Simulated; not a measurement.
# Ni2As4, a composed functional: a self-consistent calculation at fixed positions

Program: an electronic-structure code (development build), plane waves with its own PAW datasets. The cell is a known structure type with other elements put in, at an estimated volume. It was generated, and needn't be a real material.

## Input

Lengths are in Å, energies in eV and positions fractional. Keys for the starting density, mixing and convergence are left out.

```yaml
crystal:
  lattice:
    - [5.345913, 0.0, 0.0]
    - [0.0, 6.090001, 0.0]
    - [0.0, 0.0, 2.923661]
  atoms:
    - { symbol: Ni, position: [0.0, 0.0, 0.0] }
    - { symbol: Ni, position: [0.5, 0.5, 0.5] }
    - { symbol: As, position: [0.17, 0.3666, 0.0] }
    - { symbol: As, position: [0.83, 0.6334, 0.0] }
    - { symbol: As, position: [0.67, 0.1334, 0.5] }
    - { symbol: As, position: [0.33, 0.8666, 0.5] }
kpoints:
  mp_grid: { grid: [4, 3, 6], shift: [0.5, 0.0, 0.0] }
magnetization:
  spin_polarized: false
scf:
  occupations: { method: gaussian, width: 0.2257 }
  lower_state_search: "off"
hamiltonian:
  pseudopotentials: { kind: paw }
  xc:
    exchange: { pbe: { weight: 1.0, kappa: 1.096, mu: 0.1339 } }
    correlation: { pbe: { weight: 1.0, beta: 0.035 } }
basis:
  ecutwfc: 420
```

## Result

- Free energy: -30925.1869 eV per cell, -5154.1978 eV per atom (its zero depends on the PAW datasets)
- Energy extrapolated to zero smearing: -30925.1343 eV per cell
- Valence electrons: 96
- k-points at the start of the run: 16
- Spin: not polarised

Electrons near each atom are the smooth valence density's integral over a sphere (radii in Å: Ni 1.38, As 1.40). The spheres may overlap, only waves up to 11 Å⁻¹ are summed, and the values aren't ionic charges.

| Atom | Electrons |
|---|---|
| Ni 1 | 17.97 |
| Ni 2 | 17.97 |
| As 3 | 14.15 |
| As 4 | 14.15 |
| As 5 | 14.15 |
| As 6 | 14.15 |

Long-wave Fourier components of the smooth valence density, as its integral over the cell times exp(-iG·r), in electrons:

| h k l | d, Å | Re | Im |
|---|---|---|---|
| 1 1 0 | 4.018 | 15.4 | 0.00 |
| 1 -1 0 | 4.018 | 15.4 | 0.00 |
| 0 2 0 | 3.045 | 23.1 | 0.00 |
| 2 0 0 | 2.673 | 5.79 | 0.00 |
| 1 2 0 | 2.646 | 31.9 | 0.00 |
| 1 -2 0 | 2.646 | -31.9 | 0.00 |
| 0 1 1 | 2.636 | 0.93 | 0.00 |
| 0 1 -1 | 2.636 | 0.93 | 0.00 |
| 1 0 1 | 2.565 | 42.3 | 0.00 |
| 1 0 -1 | 2.565 | 42.3 | 0.00 |
| 2 1 0 | 2.448 | -21.7 | 0.00 |
| 2 -1 0 | 2.448 | 21.7 | 0.00 |
| 1 1 1 | 2.364 | -21.8 | 0.00 |
| 1 1 -1 | 2.364 | -21.8 | 0.00 |

This state isn't known to be the ground state.
